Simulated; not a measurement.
# Cl2H2Br2, a composed functional: a self-consistent calculation at fixed positions

Program: an electronic-structure code (development build), plane waves with its own PAW datasets. The cell is a known structure type with other elements put in, at an estimated volume. It was generated, and needn't be a real material.

## Input

Lengths are in Å, energies in eV and positions fractional. Keys for the starting density, mixing and convergence are left out.

```yaml
crystal:
  lattice:
    - [4.361558, 0.0, 0.0]
    - [0.0, 4.361558, 0.0]
    - [0.0, 0.0, 7.106955]
  atoms:
    - { symbol: Cl, position: [0.0, 0.5, 0.19] }
    - { symbol: Cl, position: [0.5, 0.0, 0.81] }
    - { symbol: H, position: [0.0, 0.0, 0.0] }
    - { symbol: H, position: [0.5, 0.5, 0.0] }
    - { symbol: Br, position: [0.0, 0.5, 0.68] }
    - { symbol: Br, position: [0.5, 0.0, 0.32] }
kpoints:
  mp_grid: { grid: [4, 4, 3], shift: [0.5, 0.5, 0.5] }
magnetization:
  spin_polarized: false
scf:
  occupations: { method: fermi_dirac }
  lower_state_search: "off"
hamiltonian:
  pseudopotentials: { kind: paw }
  xc: { exchange: r2scan, correlation: pbesol }
basis:
  ecutwfc: 500
```

## Result

- Free energy: -7796.3618 eV per cell, -1299.3936 eV per atom (its zero depends on the PAW datasets)
- Energy extrapolated to zero smearing: -7796.2151 eV per cell
- Valence electrons: 30
- k-points at the start of the run: 6
- Spin: not polarised

Electrons near each atom are the smooth valence density's integral over a sphere (radii in Å: Cl 1.28, H 0.66, Br 1.40). The spheres may overlap, only waves up to 11 Å⁻¹ are summed, and the values aren't ionic charges.

| Atom | Electrons |
|---|---|
| Cl 1 | 5.93 |
| Cl 2 | 5.93 |
| H 3 | 0.31 |
| H 4 | 0.31 |
| Br 5 | 5.79 |
| Br 6 | 5.79 |

Long-wave Fourier components of the smooth valence density, as its integral over the cell times exp(-iG·r), in electrons:

| h k l | d, Å | Re | Im |
|---|---|---|---|
| 0 0 1 | 7.107 | 1.09 | 0.00 |
| 0 1 1 | 3.717 | 0.00 | 1.13 |
| 0 1 -1 | 3.717 | 0.00 | -1.13 |
| 1 0 1 | 3.717 | 0.00 | -1.13 |
| 1 0 -1 | 3.717 | 0.00 | 1.13 |
| 0 0 2 | 3.554 | -9.57 | 0.00 |
| 1 1 0 | 3.084 | -12.1 | 0.00 |
| 1 -1 0 | 3.084 | -12.1 | 0.00 |
| 1 1 1 | 2.829 | 0.57 | 0.00 |
| 1 1 -1 | 2.829 | 0.57 | 0.00 |
| 1 -1 1 | 2.829 | 0.57 | 0.00 |
| 1 -1 -1 | 2.829 | 0.57 | 0.00 |
| 0 1 2 | 2.755 | 0.00 | 7.64 |
| 0 1 -2 | 2.755 | 0.00 | -7.64 |

This state isn't known to be the ground state.
